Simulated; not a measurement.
# N2C8Br4Ag2, r2SCAN: a self-consistent calculation at fixed positions

Program: an electronic-structure code (development build), plane waves with its own PAW datasets. The cell is a known structure type with other elements put in, at an estimated volume. It was generated, and needn't be a real material.

## Input

Lengths are in Å, energies in eV and positions fractional. Keys for the starting density, mixing and convergence are left out.

```yaml
crystal:
  lattice:
    - [0.0, 6.924834, 0.0]
    - [7.111664, -3.462417, 0.0]
    - [-2.105295, 3.462417, -8.242136]
  atoms:
    - { symbol: "N", position: [0.8752, 0.8673, 0.1169] }
    - { symbol: "N", position: [0.1248, 0.1327, 0.8831] }
    - { symbol: C, position: [0.8544, 0.0025, 0.2937] }
    - { symbol: C, position: [0.1456, 0.9975, 0.7063] }
    - { symbol: C, position: [0.7609, 0.6536, 0.1318] }
    - { symbol: C, position: [0.2391, 0.3464, 0.8682] }
    - { symbol: C, position: [0.757, 0.8991, 0.0207] }
    - { symbol: C, position: [0.8786, 0.1009, 0.9793] }
    - { symbol: C, position: [0.243, 0.1009, 0.9793] }
    - { symbol: C, position: [0.1214, 0.8991, 0.0207] }
    - { symbol: Br, position: [0.14941, 0.62488, 0.32606] }
    - { symbol: Br, position: [0.85059, 0.37512, 0.67394] }
    - { symbol: Ag, position: [0.25464, 0.5, 0.5] }
    - { symbol: Ag, position: [0.74536, 0.5, 0.5] }
    - { symbol: Br, position: [0.4556, 0.25361, 0.34241] }
    - { symbol: Br, position: [0.5444, 0.74639, 0.65759] }
kpoints:
  mp_grid: { grid: [3, 3, 3], shift: [0.0, 0.5, 0.5] }
magnetization:
  spin_polarized: false
scf:
  occupations: { method: fermi_dirac }
  lower_state_search: "off"
hamiltonian:
  pseudopotentials: { kind: paw }
  xc: r2scan
basis:
  ecutwfc: 500
```

## Result

- Free energy: -29124.8597 eV per cell, -1820.3037 eV per atom (its zero depends on the PAW datasets)
- Energy extrapolated to zero smearing: -29124.5879 eV per cell
- Valence electrons: 108
- k-points at the start of the run: 10
- Spin: not polarised

Electrons near each atom are the smooth valence density's integral over a sphere (radii in Å: N 1.02, C 1.06, Br 1.40, Ag 1.40). The spheres may overlap, only waves up to 11 Å⁻¹ are summed, and the values aren't ionic charges.

| Atom | Electrons |
|---|---|
| N 1 | 5.33 |
| N 2 | 5.33 |
| C 3 | 3.20 |
| C 4 | 3.20 |
| C 5 | 3.21 |
| C 6 | 3.21 |
| C 7 | 3.72 |
| C 8 | 3.72 |
| C 9 | 3.72 |
| C 10 | 3.72 |
| Br 11 | 6.03 |
| Br 12 | 6.03 |
| Ag 13 | 18.00 |
| Ag 14 | 18.00 |
| Br 15 | 6.04 |
| Br 16 | 6.04 |

Long-wave Fourier components of the smooth valence density, as the integral over the cell of the density times exp(-iG·r), in electrons:

| h k l | d, Å | Re | Im |
|---|---|---|---|
| 0 0 1 | 8.242 | -23.8 | 0.00 |
| 0 1 0 | 6.890 | -22.9 | 0.00 |
| 0 1 -1 | 6.078 | 41.5 | 0.00 |
| 1 0 0 | 6.017 | 10.6 | 0.00 |
| 1 -1 1 | 6.017 | 10.6 | 0.00 |
| 1 0 1 | 5.592 | 16.1 | 0.00 |
| 1 -1 0 | 5.592 | 16.1 | 0.00 |
| 0 1 1 | 4.740 | 51.1 | 0.00 |
| 1 0 -1 | 4.356 | 7.14 | 0.00 |
| 1 -1 2 | 4.356 | 7.14 | 0.00 |
| 0 0 2 | 4.121 | 28.5 | 0.00 |
| 0 1 -2 | 4.000 | -35.4 | 0.00 |
| 1 1 0 | 3.911 | 1.01 | 0.00 |
| 1 -2 1 | 3.911 | 1.01 | 0.00 |

This state isn't known to be the ground state.
